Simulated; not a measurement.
# Pd5Sr, PBE: a self-consistent calculation at fixed positions

Program: an electronic-structure code (development build), plane waves with its own PAW datasets. The cell is strained, with displaced atoms. It was generated, and needn't be a real material.

## Input

Lengths are in Å, energies in eV and positions fractional. Keys for the starting density, mixing and convergence are left out.

```yaml
crystal:
  lattice:
    - [2.788639, 4.663638, 0.035449]
    - [-2.67755, 4.5995, 0.024739]
    - [0.008738, 0.028352, 4.247725]
  atoms:
    - { symbol: Pd, position: [0.337191, 0.348868, 0.973191] }
    - { symbol: Pd, position: [0.666742, 0.692821, 0.982889] }
    - { symbol: Pd, position: [0.540594, 0.530528, 0.475912] }
    - { symbol: Pd, position: [0.524695, 0.006045, 0.497403] }
    - { symbol: Pd, position: [0.001204, 0.480264, 0.501547] }
    - { symbol: Sr, position: [0.047618, 0.002111, 0.008288] }
kpoints:
  mp_grid: { grid: [4, 4, 4], shift: [0.0, 0.0, 0.0] }
magnetization:
  spin_polarized: false
scf:
  occupations: { method: fermi_dirac }
  lower_state_search: "off"
hamiltonian:
  pseudopotentials: { kind: paw }
  xc: pbe
basis:
  ecutwfc: 420
```

## Result

- Free energy: -38409.5858 eV per cell, -6401.5976 eV per atom (its zero depends on the PAW datasets)
- Energy extrapolated to zero smearing: -38409.5066 eV per cell
- Valence electrons: 100
- k-points at the start of the run: 36
- Spin: not polarised

Electrons near each atom are the smooth valence density's integral over a sphere (radii in Å: Pd 1.40, Sr 1.40). The spheres may overlap, only waves up to 11 Å⁻¹ are summed, and the values aren't ionic charges.

| Atom | Electrons |
|---|---|
| Pd 1 | 17.37 |
| Pd 2 | 17.54 |
| Pd 3 | 17.57 |
| Pd 4 | 17.49 |
| Pd 5 | 17.48 |
| Sr 6 | 8.11 |

Long-wave Fourier components of the smooth valence density, as its integral over the cell times exp(-iG·r), in electrons:

| h k l | d, Å | Re | Im |
|---|---|---|---|
| 1 0 0 | 4.756 | -22.9 | 4.09 |
| 0 1 0 | 4.659 | -21.5 | 2.16 |
| 1 1 0 | 4.630 | -24.7 | -5.20 |
| 0 0 1 | 4.247 | -7.92 | 1.35 |
| 1 0 1 | 3.184 | 4.94 | -5.94 |
| 1 0 -1 | 3.152 | 2.83 | -6.14 |
| 1 1 1 | 3.151 | 3.76 | 1.02 |
| 0 1 1 | 3.144 | 6.13 | 0.74 |
| 0 1 -1 | 3.133 | 4.54 | 1.58 |
| 1 1 -1 | 3.110 | 7.03 | 7.80 |
| 1 -1 0 | 2.732 | 14.5 | 3.39 |
| 2 1 0 | 2.715 | 15.5 | -3.46 |
| 1 2 0 | 2.661 | 15.3 | 4.24 |
| 2 0 0 | 2.378 | 20.0 | -9.09 |

This state isn't known to be the ground state.
